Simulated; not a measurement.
# TlN2C2S2Yb2Au6, a composed functional +U: a self-consistent calculation at fixed positions

Program: an electronic-structure code (development build), plane waves with its own PAW datasets. The cell is a stack of two films. It was generated, and needn't be a real material.

## Input

Lengths are in Å, energies in eV and positions fractional. Keys for the starting density, mixing and convergence are left out.

```yaml
crystal:
  lattice:
    - [5.061189, -0.013372, -0.191496]
    - [-0.610843, -3.931713, 0.058802]
    - [-0.574091, -0.136072, 15.822557]
  atoms:
    - { symbol: Tl, position: [0.637747, 0.007347, 0.214823] }
    - { symbol: "N", position: [0.308683, 0.851128, 0.142661] }
    - { symbol: "N", position: [0.959218, 0.163897, 0.289347] }
    - { symbol: C, position: [0.090018, 0.736755, 0.126423] }
    - { symbol: C, position: [0.181855, 0.280431, 0.307342] }
    - { symbol: S, position: [0.790715, 0.588689, 0.106828] }
    - { symbol: S, position: [0.484944, 0.437478, 0.327971] }
    - { symbol: Yb, position: [0.484267, 0.98012, 0.646451] }
    - { symbol: Yb, position: [0.485058, 0.972809, 0.903255] }
    - { symbol: Au, position: [0.986241, 0.977773, 0.517752] }
    - { symbol: Au, position: [0.990375, 0.973598, 0.773864] }
    - { symbol: Au, position: [0.484929, 0.476138, 0.51695] }
    - { symbol: Au, position: [0.485913, 0.473057, 0.775577] }
    - { symbol: Au, position: [0.981204, 0.469391, 0.645456] }
    - { symbol: Au, position: [0.985308, 0.47391, 0.903004] }
kpoints:
  mp_grid: { grid: [4, 5, 2], shift: [0.5, 0.0, 0.0] }
magnetization:
  spin_polarized: false
scf:
  occupations: { method: fermi_dirac }
hamiltonian:
  pseudopotentials: { kind: paw }
  xc: { exchange: r2scan, correlation: pbesol }
  hubbard:
    projectors: all-electron-ortho-atomic
    sites: [{ species: Yb, l: f, u_eff: 7.19 }]
basis:
  ecutwfc: 500
```

## Result

- Free energy: -121262.3225 eV per cell, -8084.1548 eV per atom (its zero depends on the PAW datasets)
- Energy extrapolated to zero smearing: -121262.2330 eV per cell
- Valence electrons: 205
- k-points at the start of the run: 20
- Spin: not polarised

Electrons near each atom are the smooth valence density's integral over a sphere (radii in Å: Tl 1.40, N 1.02, C 1.06, S 1.32, Yb 1.40, Au 1.40). The spheres may overlap, only waves up to 11 Å⁻¹ are summed, and the values aren't ionic charges.

| Atom | Electrons |
|---|---|
| Tl 1 | 11.68 |
| N 2 | 5.58 |
| N 3 | 5.52 |
| C 4 | 5.11 |
| C 5 | 4.95 |
| S 6 | 5.91 |
| S 7 | 5.82 |
| Yb 8 | 22.24 |
| Yb 9 | 22.13 |
| Au 10 | 17.73 |
| Au 11 | 17.85 |
| Au 12 | 17.78 |
| Au 13 | 17.94 |
| Au 14 | 17.84 |
| Au 15 | 17.84 |

Eigenvalues of the Hubbard occupation matrices (for one spin):

- Yb 8 4f: 0.99 0.99 1.00 1.00 1.00 1.00 1.00
- Yb 9 4f: 1.00 1.00 1.00 1.00 1.00 1.00 1.00

Long-wave Fourier components of the smooth valence density, as its integral over the cell times exp(-iG·r), in electrons:

| h k l | d, Å | Re | Im |
|---|---|---|---|
| 0 0 1 | 15.788 | -14.6 | 62.5 |
| 0 0 2 | 7.894 | -15.9 | -7.23 |
| 0 0 3 | 5.263 | -24.4 | 36.2 |
| 1 0 0 | 4.994 | -12.1 | 2.71 |
| 1 0 -1 | 4.861 | -4.58 | 4.69 |
| 1 0 1 | 4.668 | 4.18 | -1.01 |
| 1 0 -2 | 4.362 | 0.08 | -2.90 |
| 1 0 2 | 4.092 | 6.54 | -3.27 |
| 0 0 4 | 3.947 | -7.87 | 6.92 |
| 0 1 0 | 3.933 | 15.1 | 0.26 |
| 0 1 1 | 3.832 | 0.76 | 8.61 |
| 0 1 -1 | 3.800 | 4.66 | 8.94 |
| 1 0 -3 | 3.757 | 3.89 | 6.44 |
| 0 1 2 | 3.546 | 2.35 | 0.44 |

This state isn't known to be the ground state.
